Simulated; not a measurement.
# SbS4Ca3, a composed functional: a self-consistent calculation at fixed positions

Program: an electronic-structure code (development build), plane waves with its own PAW datasets. The cell is a known structure type with other elements put in, at an estimated volume. It was generated, and needn't be a real material.

## Input

Lengths are in Å, energies in eV and positions fractional. Keys for the starting density, mixing and convergence are left out.

```yaml
crystal:
  lattice:
    - [-3.664808, 3.664808, 3.664808]
    - [3.664808, -3.664808, 3.664808]
    - [3.664808, 3.664808, -3.664808]
  atoms:
    - { symbol: Sb, position: [0.0, 0.0, 0.0] }
    - { symbol: S, position: [0.3804, 0.3804, 0.3804] }
    - { symbol: S, position: [0.6196, 0.0, 0.0] }
    - { symbol: S, position: [0.0, 0.0, 0.6196] }
    - { symbol: S, position: [0.0, 0.6196, 0.0] }
    - { symbol: Ca, position: [0.0, 0.5, 0.5] }
    - { symbol: Ca, position: [0.5, 0.0, 0.5] }
    - { symbol: Ca, position: [0.5, 0.5, 0.0] }
kpoints:
  mp_grid: { grid: [4, 4, 4], shift: [0.5, 0.5, 0.5] }
magnetization:
  spin_polarized: false
scf:
  occupations: { method: fermi_dirac, width: 0.0171 }
  lower_state_search: "off"
hamiltonian:
  pseudopotentials: { kind: paw }
  xc: { exchange: rpbe, correlation: lyp }
basis:
  ecutwfc: 420
```

## Result

- Free energy: -15589.9291 eV per cell, -1948.7411 eV per atom (its zero depends on the PAW datasets)
- Energy extrapolated to zero smearing: -15589.9233 eV per cell
- Valence electrons: 69
- k-points at the start of the run: 6
- Spin: not polarised

Electrons near each atom are the smooth valence density's integral over a sphere (radii in Å: Sb 1.40, S 1.32, Ca 1.40). The spheres may overlap, only waves up to 11 Å⁻¹ are summed, and the values aren't ionic charges.

| Atom | Electrons |
|---|---|
| Sb 1 | 13.33 |
| S 2 | 5.41 |
| S 3 | 5.41 |
| S 4 | 5.41 |
| S 5 | 5.41 |
| Ca 6 | 8.39 |
| Ca 7 | 8.39 |
| Ca 8 | 8.39 |

Long-wave Fourier components of the smooth valence density, as its integral over the cell times exp(-iG·r), in electrons:

| h k l | d, Å | Re | Im |
|---|---|---|---|
| 0 0 1 | 5.183 | 6.86 | 0.00 |
| 0 1 0 | 5.183 | 6.86 | 0.00 |
| 0 1 -1 | 5.183 | 6.86 | 0.00 |
| 1 0 0 | 5.183 | 6.86 | 0.00 |
| 1 0 -1 | 5.183 | 6.86 | 0.00 |
| 1 -1 0 | 5.183 | 6.86 | 0.00 |
| 1 1 -1 | 3.665 | 19.1 | 0.00 |
| 1 -1 1 | 3.665 | 19.1 | 0.00 |
| 1 -1 -1 | 3.665 | 19.1 | 0.00 |
| 0 1 1 | 2.992 | 2.15 | 6.39 |
| 0 1 -2 | 2.992 | 2.15 | 6.39 |
| 0 2 -1 | 2.992 | 2.15 | -6.39 |
| 1 0 1 | 2.992 | 2.15 | 6.39 |
| 1 0 -2 | 2.992 | 2.15 | 6.39 |

This state isn't known to be the ground state.
